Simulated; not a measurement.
# As6Cs2Te, PBE: a self-consistent calculation at fixed positions

Program: an electronic-structure code (development build), plane waves with its own PAW datasets. The cell is a known structure type with other elements put in, then strained and with its atoms displaced. It was generated, and needn't be a real material.

## Input

Lengths are in Å, energies in eV and positions fractional. Keys for the starting density, mixing and convergence are left out.

```yaml
crystal:
  lattice:
    - [-0.001669, 4.994002, 5.003343]
    - [4.980718, 0.007346, 4.994329]
    - [4.989337, 4.993606, -0.001273]
  atoms:
    - { symbol: As, position: [0.710423, 0.222607, 0.264506] }
    - { symbol: As, position: [0.246619, 0.747821, 0.230547] }
    - { symbol: As, position: [0.238289, 0.759672, 0.748515] }
    - { symbol: As, position: [0.727571, 0.271318, 0.748864] }
    - { symbol: As, position: [0.186111, 0.243209, 0.786055] }
    - { symbol: As, position: [0.765924, 0.704105, 0.236522] }
    - { symbol: Cs, position: [0.29378, 0.208502, 0.238913] }
    - { symbol: Cs, position: [0.719898, 0.780504, 0.758415] }
    - { symbol: Te, position: [0.01346, 0.99062, 0.004233] }
kpoints:
  mp_grid: { grid: [3, 3, 3], shift: [0.5, 0.5, 0.0] }
magnetization:
  spin_polarized: false
scf:
  occupations: { method: fermi_dirac }
  lower_state_search: "off"
hamiltonian:
  pseudopotentials: { kind: paw }
  xc: pbe
basis:
  ecutwfc: 420
```

## Result

- Free energy: -47449.5863 eV per cell, -5272.1763 eV per atom (its zero depends on the PAW datasets)
- Energy extrapolated to zero smearing: -47449.4660 eV per cell
- Valence electrons: 124
- k-points at the start of the run: 14
- Spin: not polarised

Electrons near each atom are the smooth valence density's integral over a sphere (radii in Å: As 1.40, Cs 1.40, Te 1.40). The spheres may overlap, only waves up to 11 Å⁻¹ are summed, and the values aren't ionic charges.

| Atom | Electrons |
|---|---|
| As 1 | 13.85 |
| As 2 | 14.05 |
| As 3 | 13.89 |
| As 4 | 13.72 |
| As 5 | 14.26 |
| As 6 | 13.71 |
| Cs 7 | 6.75 |
| Cs 8 | 6.74 |
| Te 9 | 14.86 |

Long-wave Fourier components of the smooth valence density, as its integral over the cell times exp(-iG·r), in electrons:

| h k l | d, Å | Re | Im |
|---|---|---|---|
| 1 0 0 | 5.768 | 13.0 | -0.57 |
| 0 0 1 | 5.768 | 18.5 | -0.48 |
| 1 1 1 | 5.766 | 17.8 | -0.05 |
| 0 1 0 | 5.754 | 14.1 | 0.65 |
| 1 1 0 | 5.000 | 26.8 | -2.21 |
| 1 0 1 | 4.990 | 26.4 | 0.36 |
| 0 1 1 | 4.986 | 25.7 | 1.97 |
| 2 1 1 | 3.535 | -3.18 | -6.69 |
| 1 0 -1 | 3.534 | -1.18 | -9.52 |
| 1 1 2 | 3.530 | -3.63 | -3.24 |
| 0 1 -1 | 3.529 | -3.42 | 0.77 |
| 1 2 1 | 3.527 | -0.76 | -12.7 |
| 1 -1 0 | 3.525 | -5.56 | -7.74 |
| 2 1 0 | 3.016 | -2.24 | -6.74 |

This state isn't known to be the ground state.
